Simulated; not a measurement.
# Ga4Cl7H4, PBE: a self-consistent calculation at fixed positions

Program: an electronic-structure code (development build), plane waves with its own PAW datasets. The cell is a crystal's, with a point defect. It was generated, and needn't be a real material.

## Input

Lengths are in Å, energies in eV and positions fractional. Keys for the starting density, mixing and convergence are left out.

```yaml
crystal:
  lattice:
    - [6.252155, -0.023683, 0.015353]
    - [3.148858, -5.988398, -0.028813]
    - [0.587787, -0.062745, -9.84278]
  atoms:
    - { symbol: Ga, position: [0.280097, 0.799604, 0.431242] }
    - { symbol: Ga, position: [0.961501, 0.736641, 0.079166] }
    - { symbol: Ga, position: [0.656237, 0.268782, 0.572413] }
    - { symbol: Ga, position: [0.056922, 0.323099, 0.914679] }
    - { symbol: Cl, position: [0.93079, 0.784683, 0.417925] }
    - { symbol: Cl, position: [0.241837, 0.780451, 0.080416] }
    - { symbol: Cl, position: [0.760969, 0.219292, 0.925934] }
    - { symbol: Cl, position: [0.458235, 0.63933, 0.639224] }
    - { symbol: Cl, position: [0.933877, 0.625506, 0.858586] }
    - { symbol: Cl, position: [0.554259, 0.369978, 0.348377] }
    - { symbol: Cl, position: [0.071786, 0.37729, 0.154312] }
    - { symbol: H, position: [0.408236, 0.874475, 0.367851] }
    - { symbol: H, position: [0.722018, 0.855993, 0.136038] }
    - { symbol: H, position: [0.615423, 0.083173, 0.622093] }
    - { symbol: H, position: [0.278089, 0.106129, 0.861079] }
kpoints:
  mp_grid: { grid: [3, 3, 2], shift: [0.0, 0.5, 0.5] }
magnetization:
  spin_polarized: false
scf:
  occupations: { method: fermi_dirac }
hamiltonian:
  pseudopotentials: { kind: paw }
  xc: pbe
total_charge: -1
basis:
  ecutwfc: 420
```

## Result

- Free energy: -22753.2211 eV per cell, -1516.8814 eV per atom (its zero depends on the PAW datasets)
- Energy extrapolated to zero smearing: -22753.1922 eV per cell
- Valence electrons: 106
- k-points at the start of the run: 9
- Spin: not polarised

Electrons near each atom are the smooth valence density's integral over a sphere (radii in Å: Ga 1.40, Cl 1.28, H 0.66). The spheres may overlap, only waves up to 11 Å⁻¹ are summed, and the values aren't ionic charges.

| Atom | Electrons |
|---|---|
| Ga 1 | 12.36 |
| Ga 2 | 12.94 |
| Ga 3 | 12.24 |
| Ga 4 | 12.86 |
| Cl 5 | 6.21 |
| Cl 6 | 6.48 |
| Cl 7 | 6.25 |
| Cl 8 | 6.26 |
| Cl 9 | 6.54 |
| Cl 10 | 6.23 |
| Cl 11 | 6.26 |
| H 12 | 0.87 |
| H 13 | 0.75 |
| H 14 | 0.73 |
| H 15 | 0.66 |

Long-wave Fourier components of the smooth valence density, as its integral over the cell times exp(-iG·r), in electrons:

| h k l | d, Å | Re | Im |
|---|---|---|---|
| 0 0 1 | 9.844 | 4.55 | -3.46 |
| 0 1 0 | 5.976 | -13.7 | 6.64 |
| 1 1 0 | 5.548 | 15.6 | 7.54 |
| 1 0 0 | 5.517 | 16.7 | 0.05 |
| 0 1 1 | 5.136 | 9.87 | -7.00 |
| 0 1 -1 | 5.081 | -22.9 | 0.33 |
| 1 1 1 | 4.955 | -21.7 | -2.74 |
| 0 0 2 | 4.922 | 28.0 | 4.34 |
| 1 0 1 | 4.907 | 24.9 | -5.55 |
| 1 0 -1 | 4.723 | 43.6 | 2.32 |
| 1 1 -1 | 4.721 | -36.2 | 0.90 |
| 0 1 2 | 3.822 | 8.68 | 4.62 |
| 1 1 2 | 3.790 | 22.6 | -1.01 |
| 0 1 -2 | 3.776 | -1.96 | 3.34 |

This state isn't known to be the ground state.
